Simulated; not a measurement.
# Ag2Cd4Au2, r2SCAN: a self-consistent calculation at fixed positions

Program: an electronic-structure code (development build), plane waves with its own PAW datasets. The cell is strained, with displaced atoms. It was generated, and needn't be a real material.

## Input

Lengths are in Å, energies in eV and positions fractional. Keys for the starting density, mixing and convergence are left out.

```yaml
crystal:
  lattice:
    - [-3.407422, 0.06717, 3.371301]
    - [3.437981, 0.160355, 3.40186]
    - [0.093184, 6.363194, 0.227525]
  atoms:
    - { symbol: Ag, position: [0.050511, 0.012559, 0.019155] }
    - { symbol: Ag, position: [0.490808, 0.47447, 0.495187] }
    - { symbol: Cd, position: [0.037144, 0.510559, 0.209031] }
    - { symbol: Cd, position: [0.479525, 0.000858, 0.748297] }
    - { symbol: Cd, position: [0.010294, 0.463869, 0.768685] }
    - { symbol: Cd, position: [0.534142, 0.0025, 0.219939] }
    - { symbol: Au, position: [0.024346, 0.981859, 0.482275] }
    - { symbol: Au, position: [0.482111, 0.501005, 0.96816] }
kpoints:
  mp_grid: { grid: [4, 4, 3], shift: [0.0, 0.0, 0.5] }
magnetization:
  spin_polarized: false
scf:
  occupations: { method: fermi_dirac }
  lower_state_search: "off"
hamiltonian:
  pseudopotentials: { kind: paw }
  xc: r2scan
basis:
  ecutwfc: 500
```

## Result

- Free energy: -74607.7790 eV per cell, -9325.9724 eV per atom (its zero depends on the PAW datasets)
- Energy extrapolated to zero smearing: -74607.7451 eV per cell
- Valence electrons: 156
- k-points at the start of the run: 26
- Spin: not polarised

Electrons near each atom are the smooth valence density's integral over a sphere (radii in Å: Ag 1.40, Cd 1.40, Au 1.40). The spheres may overlap, only waves up to 11 Å⁻¹ are summed, and the values aren't ionic charges.

| Atom | Electrons |
|---|---|
| Ag 1 | 18.28 |
| Ag 2 | 18.06 |
| Cd 3 | 18.89 |
| Cd 4 | 18.86 |
| Cd 5 | 18.87 |
| Cd 6 | 18.82 |
| Au 7 | 17.84 |
| Au 8 | 18.02 |

Long-wave Fourier components of the smooth valence density, as its integral over the cell times exp(-iG·r), in electrons:

| h k l | d, Å | Re | Im |
|---|---|---|---|
| 0 0 1 | 6.350 | 9.52 | -0.30 |
| 0 1 0 | 4.827 | 0.55 | -4.98 |
| 1 0 0 | 4.792 | -0.82 | -13.6 |
| 0 1 1 | 3.977 | 2.55 | -6.04 |
| 1 0 1 | 3.880 | 6.18 | -8.80 |
| 1 0 -1 | 3.772 | 1.72 | 1.75 |
| 0 1 -1 | 3.721 | -5.72 | 4.86 |
| 1 -1 0 | 3.422 | -4.47 | 0.99 |
| 1 1 0 | 3.380 | -4.86 | 2.02 |
| 0 0 2 | 3.175 | -3.39 | -3.90 |
| 1 1 1 | 3.073 | 1.77 | -6.68 |
| 1 -1 -1 | 3.048 | -9.26 | 5.54 |
| 1 -1 1 | 2.978 | -5.72 | 3.17 |
| 1 1 -1 | 2.902 | -17.7 | -2.51 |

This state isn't known to be the ground state.
